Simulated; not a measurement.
# O4LiCr2, PBE +U: a self-consistent calculation at fixed positions

Program: an electronic-structure code (development build), plane waves with its own PAW datasets. The cell is a crystal's, with a point defect. It was generated, and needn't be a real material.

## Input

Lengths are in Å, energies in eV and positions fractional. Keys for the starting density, mixing and convergence are left out.

```yaml
crystal:
  lattice:
    - [4.355194, 2.511964, 0.006045]
    - [-1.449833, 2.508676, 0.008671]
    - [-0.003127, -1.65765, 4.854706]
  atoms:
    - { symbol: O, position: [0.114394, 0.344755, 0.727523] }
    - { symbol: O, position: [0.622885, 0.822193, 0.714101] }
    - { symbol: O, position: [0.385383, 0.124817, 0.274096] }
    - { symbol: O, position: [0.856727, 0.638406, 0.298998] }
    - { symbol: Li, position: [0.485186, 0.497791, 0.009851] }
    - { symbol: Cr, position: [0.252699, 0.78093, 0.538311], spin: 3.0 }
    - { symbol: Cr, position: [0.768206, 0.248228, 0.489762], spin: 3.0 }
kpoints:
  mp_grid: { grid: [4, 6, 4], shift: [0.5, 0.0, 0.5] }
magnetization:
  spin_polarized: true
  magnetic_field: 4.48
scf:
  occupations: { method: fermi_dirac }
hamiltonian:
  pseudopotentials: { kind: paw }
  xc: pbe
  hubbard:
    projectors: all-electron-ortho-atomic
    sites: [{ species: Cr, l: d, u_eff: 6.78 }]
basis:
  ecutwfc: 420
```

## Result

- Free energy: -9223.8692 eV per cell, -1317.6956 eV per atom (its zero depends on the PAW datasets)
- Energy extrapolated to zero smearing: -9223.8248 eV per cell
- Valence electrons: 55
- k-points at the start of the run: 48
- Spin: collinear
- Total spin moment of the cell: about 5.0 μB

Electrons near each atom are the smooth valence density's integral over a sphere (radii in Å: O 0.95, Li 1.40, Cr 1.40). The spheres may overlap, only waves up to 11 Å⁻¹ are summed, and the values aren't ionic charges. The spin moments are the program's own, from other spheres that don't overlap.

| Atom | Electrons | Spin moment, μB |
|---|---|---|
| O 1 | 5.77 | -0.19 |
| O 2 | 5.73 | -0.21 |
| O 3 | 5.66 | -0.24 |
| O 4 | 5.78 | -0.27 |
| Li 5 | 3.23 | 0.00 |
| Cr 6 | 14.08 | 2.39 |
| Cr 7 | 14.67 | 2.20 |

Long-wave Fourier components of the smooth valence density, as its integral over the cell times exp(-iG·r), in electrons:

| h k l | d, Å | Re | Im |
|---|---|---|---|
| 1 0 0 | 4.957 | -1.72 | 0.57 |
| 0 0 1 | 4.860 | -24.8 | 1.98 |
| 1 0 -1 | 3.804 | -6.61 | -2.46 |
| 1 0 1 | 3.212 | 0.30 | -0.35 |
| 0 1 0 | 2.781 | -0.23 | 0.36 |
| 0 1 -1 | 2.772 | -0.47 | -0.10 |
| 2 0 0 | 2.478 | -14.0 | 2.30 |
| 1 -1 0 | 2.477 | -12.0 | -0.39 |
| 1 1 -1 | 2.470 | -13.6 | 1.60 |
| 0 0 2 | 2.430 | 2.90 | -2.30 |
| 1 1 0 | 2.377 | 2.47 | -4.39 |
| 2 0 -1 | 2.375 | 2.40 | -1.47 |
| 1 -1 1 | 2.372 | 2.46 | 0.55 |
| 1 0 -2 | 2.343 | 4.83 | -0.64 |

This state isn't known to be the ground state.
